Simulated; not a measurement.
# SnSe4Cu2Mg, LDA: a self-consistent calculation at fixed positions

Program: an electronic-structure code (development build), plane waves with its own PAW datasets. The cell is a known structure type with other elements put in, at an estimated volume. It was generated, and needn't be a real material.

## Input

Lengths are in Å, energies in eV and positions fractional. Keys for the starting density, mixing and convergence are left out.

```yaml
crystal:
  lattice:
    - [0.0, 5.716052, 0.0]
    - [5.716052, 0.0, 0.0]
    - [2.858026, 2.858026, -5.696658]
  atoms:
    - { symbol: Sn, position: [0.5, 0.5, 0.0] }
    - { symbol: Se, position: [0.6301, 0.6301, 0.2572] }
    - { symbol: Se, position: [0.3699, 0.8873, 0.7428] }
    - { symbol: Se, position: [0.1127, 0.1127, 0.2572] }
    - { symbol: Se, position: [0.8873, 0.3699, 0.7428] }
    - { symbol: Cu, position: [0.75, 0.25, 0.5] }
    - { symbol: Cu, position: [0.25, 0.75, 0.5] }
    - { symbol: Mg, position: [0.0, 0.0, 0.0] }
kpoints:
  mp_grid: { grid: [4, 4, 3], shift: [0.5, 0.5, 0.5] }
magnetization:
  spin_polarized: false
scf:
  occupations: { method: cold, width: 0.1128 }
  lower_state_search: "off"
hamiltonian:
  pseudopotentials: { kind: paw }
  xc: lda
basis:
  ecutwfc: 420
```

## Result

- Free energy: -42429.0970 eV per cell, -5303.6371 eV per atom (its zero depends on the PAW datasets)
- Energy extrapolated to zero smearing: -42429.0970 eV per cell
- Valence electrons: 126
- k-points at the start of the run: 16
- Spin: not polarised

Electrons near each atom are the smooth valence density's integral over a sphere (radii in Å: Sn 1.40, Se 1.40, Cu 1.40, Mg 1.40). The spheres may overlap, only waves up to 11 Å⁻¹ are summed, and the values aren't ionic charges.

| Atom | Electrons |
|---|---|
| Sn 1 | 12.34 |
| Se 2 | 15.15 |
| Se 3 | 15.15 |
| Se 4 | 15.15 |
| Se 5 | 15.15 |
| Cu 6 | 18.55 |
| Cu 7 | 18.55 |
| Mg 8 | 9.32 |

Long-wave Fourier components of the smooth valence density, as its integral over the cell times exp(-iG·r), in electrons:

| h k l | d, Å | Re | Im |
|---|---|---|---|
| 0 0 1 | 5.697 | -17.2 | 0.00 |
| 0 1 0 | 5.109 | -0.52 | 0.00 |
| 0 1 1 | 5.109 | -0.52 | 0.00 |
| 1 0 0 | 5.109 | -0.52 | 0.00 |
| 1 0 1 | 5.109 | -0.52 | 0.00 |
| 1 1 1 | 4.042 | -14.5 | 0.00 |
| 1 -1 0 | 4.042 | -14.5 | 0.00 |
| 1 1 0 | 3.296 | 46.4 | -46.0 |
| 1 1 2 | 3.296 | 46.4 | 46.0 |
| 1 -1 1 | 3.296 | 46.4 | -46.0 |
| 1 -1 -1 | 3.296 | 46.4 | 46.0 |
| 0 1 2 | 3.163 | -2.96 | 0.00 |
| 0 1 -1 | 3.163 | -2.96 | 0.00 |
| 1 0 2 | 3.163 | -2.96 | 0.00 |

This state isn't known to be the ground state.
